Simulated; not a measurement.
# Mg2Ge2O6, PBE: a self-consistent calculation at fixed positions

Program: an electronic-structure code (development build), plane waves with its own PAW datasets. The cell is strained, with displaced atoms. It was generated, and needn't be a real material.

## Input

Lengths are in Å, energies in eV and positions fractional. Keys for the starting density, mixing and convergence are left out.

```yaml
crystal:
  lattice:
    - [2.430841, 4.175701, 0.132769]
    - [-2.433451, 4.177208, 0.130609]
    - [-2.430577, 1.533984, 4.569581]
  atoms:
    - { symbol: Mg, position: [0.337037, 0.252703, 0.122279] }
    - { symbol: Mg, position: [0.598393, 0.740928, 0.90598] }
    - { symbol: Ge, position: [0.133706, 0.655206, 0.517717] }
    - { symbol: Ge, position: [0.834291, 0.334347, 0.522388] }
    - { symbol: O, position: [0.572723, 0.165333, 0.769595] }
    - { symbol: O, position: [0.194261, 0.864757, 0.735864] }
    - { symbol: O, position: [0.890291, 0.467156, 0.733864] }
    - { symbol: O, position: [0.439823, 0.789373, 0.25982] }
    - { symbol: O, position: [0.783467, 0.180439, 0.281693] }
    - { symbol: O, position: [0.035299, 0.52219, 0.254223] }
kpoints:
  mp_grid: { grid: [5, 5, 4], shift: [0.5, 0.0, 0.0] }
magnetization:
  spin_polarized: false
scf:
  occupations: { method: fermi_dirac }
  lower_state_search: "off"
hamiltonian:
  pseudopotentials: { kind: paw }
  xc: pbe
basis:
  ecutwfc: 420
```

## Result

- Free energy: -15844.6939 eV per cell, -1584.4694 eV per atom (its zero depends on the PAW datasets)
- Energy extrapolated to zero smearing: -15844.6939 eV per cell
- Valence electrons: 84
- k-points at the start of the run: 51
- Spin: not polarised

Electrons near each atom are the smooth valence density's integral over a sphere (radii in Å: Mg 1.40, Ge 1.40, O 0.95). The spheres may overlap, only waves up to 11 Å⁻¹ are summed, and the values aren't ionic charges.

| Atom | Electrons |
|---|---|
| Mg 1 | 10.29 |
| Mg 2 | 10.61 |
| Ge 3 | 13.98 |
| Ge 4 | 15.80 |
| O 5 | 5.82 |
| O 6 | 5.87 |
| O 7 | 5.97 |
| O 8 | 5.87 |
| O 9 | 5.82 |
| O 10 | 5.87 |

Long-wave Fourier components of the smooth valence density, as the integral over the cell of the density times exp(-iG·r), in electrons:

| h k l | d, Å | Re | Im |
|---|---|---|---|
| 0 0 1 | 4.520 | -11.6 | 1.65 |
| 0 1 1 | 4.050 | 4.39 | 2.20 |
| 1 0 0 | 4.050 | 4.53 | 1.83 |
| 1 1 0 | 3.918 | -0.89 | -4.32 |
| 1 1 1 | 3.656 | -11.4 | 1.38 |
| 0 1 0 | 3.524 | -12.1 | -0.89 |
| 1 0 -1 | 3.520 | -14.8 | -3.21 |
| 1 0 1 | 2.681 | -24.0 | -1.80 |
| 0 1 2 | 2.679 | -19.9 | 5.82 |
| 1 1 -1 | 2.553 | -18.6 | -5.08 |
| 1 -1 -1 | 2.432 | 16.9 | 5.59 |
| 1 2 1 | 2.414 | 15.5 | 1.82 |
| 2 1 0 | 2.413 | 20.9 | 7.12 |
| 1 1 2 | 2.342 | 9.68 | 2.87 |

This state isn't known to be the ground state.
